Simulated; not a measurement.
# Cu2Te4Ga2, a composed functional: a self-consistent calculation at fixed positions

Program: an electronic-structure code (development build), plane waves with its own PAW datasets. The cell is strained, with displaced atoms. It was generated, and needn't be a real material.

## Input

Lengths are in Å, energies in eV and positions fractional. Keys for the starting density, mixing and convergence are left out.

```yaml
crystal:
  lattice:
    - [0.04548, 6.029168, -0.063174]
    - [5.910288, 0.04548, 0.00059]
    - [2.977298, 3.100088, -6.079041]
  atoms:
    - { symbol: Cu, position: [0.008373, 0.980739, 0.005923] }
    - { symbol: Cu, position: [0.758581, 0.250112, 0.502321] }
    - { symbol: Te, position: [0.371966, 0.374356, 0.750734] }
    - { symbol: Te, position: [0.620704, 0.102733, 0.260333] }
    - { symbol: Te, position: [0.873226, 0.867932, 0.751657] }
    - { symbol: Te, position: [0.133138, 0.635234, 0.246632] }
    - { symbol: Ga, position: [0.502566, 0.504229, 0.001424] }
    - { symbol: Ga, position: [0.252742, 0.737116, 0.507048] }
kpoints:
  mp_grid: { grid: [4, 4, 3], shift: [0.5, 0.0, 0.5] }
magnetization:
  spin_polarized: false
scf:
  occupations: { method: fermi_dirac }
  lower_state_search: "off"
hamiltonian:
  pseudopotentials: { kind: paw }
  xc: { exchange: r2scan, correlation: pbe }
basis:
  ecutwfc: 500
```

## Result

- Free energy: -48820.8024 eV per cell, -6102.6003 eV per atom (its zero depends on the PAW datasets)
- Energy extrapolated to zero smearing: -48820.8023 eV per cell
- Valence electrons: 128
- k-points at the start of the run: 24
- Spin: not polarised

Electrons near each atom are the smooth valence density's integral over a sphere (radii in Å: Cu 1.40, Te 1.40, Ga 1.40). The spheres may overlap, only waves up to 11 Å⁻¹ are summed, and the values aren't ionic charges.

| Atom | Electrons |
|---|---|
| Cu 1 | 18.58 |
| Cu 2 | 18.49 |
| Te 3 | 14.28 |
| Te 4 | 14.25 |
| Te 5 | 14.30 |
| Te 6 | 14.31 |
| Ga 7 | 12.09 |
| Ga 8 | 12.21 |

Long-wave Fourier components of the smooth valence density, as the integral over the cell of the density times exp(-iG·r), in electrons:

| h k l | d, Å | Re | Im |
|---|---|---|---|
| 0 0 1 | 6.047 | -0.40 | 0.03 |
| 1 0 1 | 5.440 | 5.73 | -7.27 |
| 1 0 0 | 5.350 | 6.11 | 4.53 |
| 0 1 0 | 5.311 | 6.47 | -1.40 |
| 0 1 1 | 5.309 | 7.48 | 6.50 |
| 1 1 1 | 4.252 | -0.10 | 0.25 |
| 1 -1 0 | 4.188 | -0.12 | 0.13 |
| 1 1 2 | 3.502 | 50.7 | -44.6 |
| 1 -1 1 | 3.467 | 51.8 | 36.3 |
| 1 1 0 | 3.455 | 48.9 | 42.2 |
| 1 -1 -1 | 3.419 | 49.3 | -44.7 |
| 1 0 2 | 3.384 | 5.08 | 3.67 |
| 0 1 -1 | 3.331 | 4.68 | 10.7 |
| 0 1 2 | 3.329 | 5.36 | -5.06 |

This state isn't known to be the ground state.
